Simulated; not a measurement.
# O8Cs4P2Li2, PBEsol: a self-consistent calculation at fixed positions

Program: an electronic-structure code (development build), plane waves with its own PAW datasets. The cell is a known structure type with other elements put in, at an estimated volume. It was generated, and needn't be a real material.

## Input

Lengths are in Å, energies in eV and positions fractional. Keys for the starting density, mixing and convergence are left out.

```yaml
crystal:
  lattice:
    - [5.857283, 0.0, 0.0]
    - [2.928642, -6.007545, 0.0]
    - [0.0, 0.0, -8.050327]
  atoms:
    - { symbol: O, position: [0.3648, 0.2704, 0.3687] }
    - { symbol: O, position: [0.6352, 0.7296, 0.8687] }
    - { symbol: Cs, position: [0.3953, 0.2094, 0.0] }
    - { symbol: Cs, position: [0.6047, 0.7906, 0.5] }
    - { symbol: O, position: [0.1687, 0.6626, 0.5136] }
    - { symbol: O, position: [0.8313, 0.3374, 0.0136] }
    - { symbol: P, position: [0.3031, 0.3938, 0.5543] }
    - { symbol: P, position: [0.6969, 0.6062, 0.0543] }
    - { symbol: Li, position: [0.7932, 0.4136, 0.7661] }
    - { symbol: Li, position: [0.2068, 0.5864, 0.2661] }
    - { symbol: O, position: [0.1039, 0.3212, 0.6587] }
    - { symbol: O, position: [0.8961, 0.6788, 0.1587] }
    - { symbol: O, position: [0.5749, 0.3212, 0.6587] }
    - { symbol: O, position: [0.4251, 0.6788, 0.1587] }
    - { symbol: Cs, position: [0.9357, 0.1286, 0.3484] }
    - { symbol: Cs, position: [0.0643, 0.8714, 0.8484] }
kpoints:
  mp_grid: { grid: [4, 3, 3], shift: [0.5, 0.5, 0.5] }
magnetization:
  spin_polarized: false
scf:
  occupations: { method: fermi_dirac, width: 0.0283 }
  lower_state_search: "off"
hamiltonian:
  pseudopotentials: { kind: paw }
  xc: pbesol
basis:
  ecutwfc: 420
```

## Result

- Free energy: -28730.9191 eV per cell, -1795.6824 eV per atom (its zero depends on the PAW datasets)
- Energy extrapolated to zero smearing: -28730.9191 eV per cell
- Valence electrons: 100
- k-points at the start of the run: 12
- Spin: not polarised

Electrons near each atom are the smooth valence density's integral over a sphere (radii in Å: O 0.95, Cs 1.40, P 1.39, Li 1.40). The spheres may overlap, only waves up to 11 Å⁻¹ are summed, and the values aren't ionic charges.

| Atom | Electrons |
|---|---|
| O 1 | 5.72 |
| O 2 | 5.72 |
| Cs 3 | 6.71 |
| Cs 4 | 6.71 |
| O 5 | 5.74 |
| O 6 | 5.74 |
| P 7 | 7.53 |
| P 8 | 7.53 |
| Li 9 | 3.81 |
| Li 10 | 3.81 |
| O 11 | 5.71 |
| O 12 | 5.71 |
| O 13 | 5.71 |
| O 14 | 5.71 |
| Cs 15 | 6.71 |
| Cs 16 | 6.71 |

Long-wave Fourier components of the smooth valence density, as its integral over the cell times exp(-iG·r), in electrons:

| h k l | d, Å | Re | Im |
|---|---|---|---|
| 0 1 0 | 6.008 | -14.8 | 0.00 |
| 1 0 0 | 5.265 | -2.35 | 0.00 |
| 1 1 0 | 5.265 | -2.35 | 0.00 |
| 0 1 1 | 4.815 | 4.83 | 5.91 |
| 0 1 -1 | 4.815 | -4.83 | 5.91 |
| 1 0 1 | 4.406 | -3.00 | 12.4 |
| 1 0 -1 | 4.406 | 3.00 | 12.4 |
| 1 1 1 | 4.406 | 3.00 | -12.4 |
| 1 1 -1 | 4.406 | -3.00 | -12.4 |
| 0 0 2 | 4.025 | 6.85 | -3.70 |
| 0 1 2 | 3.344 | -0.15 | 13.2 |
| 0 1 -2 | 3.344 | -0.15 | -13.2 |
| 1 -1 0 | 3.306 | 5.58 | 0.00 |
| 1 2 0 | 3.306 | 5.58 | 0.00 |

This state isn't known to be the ground state.
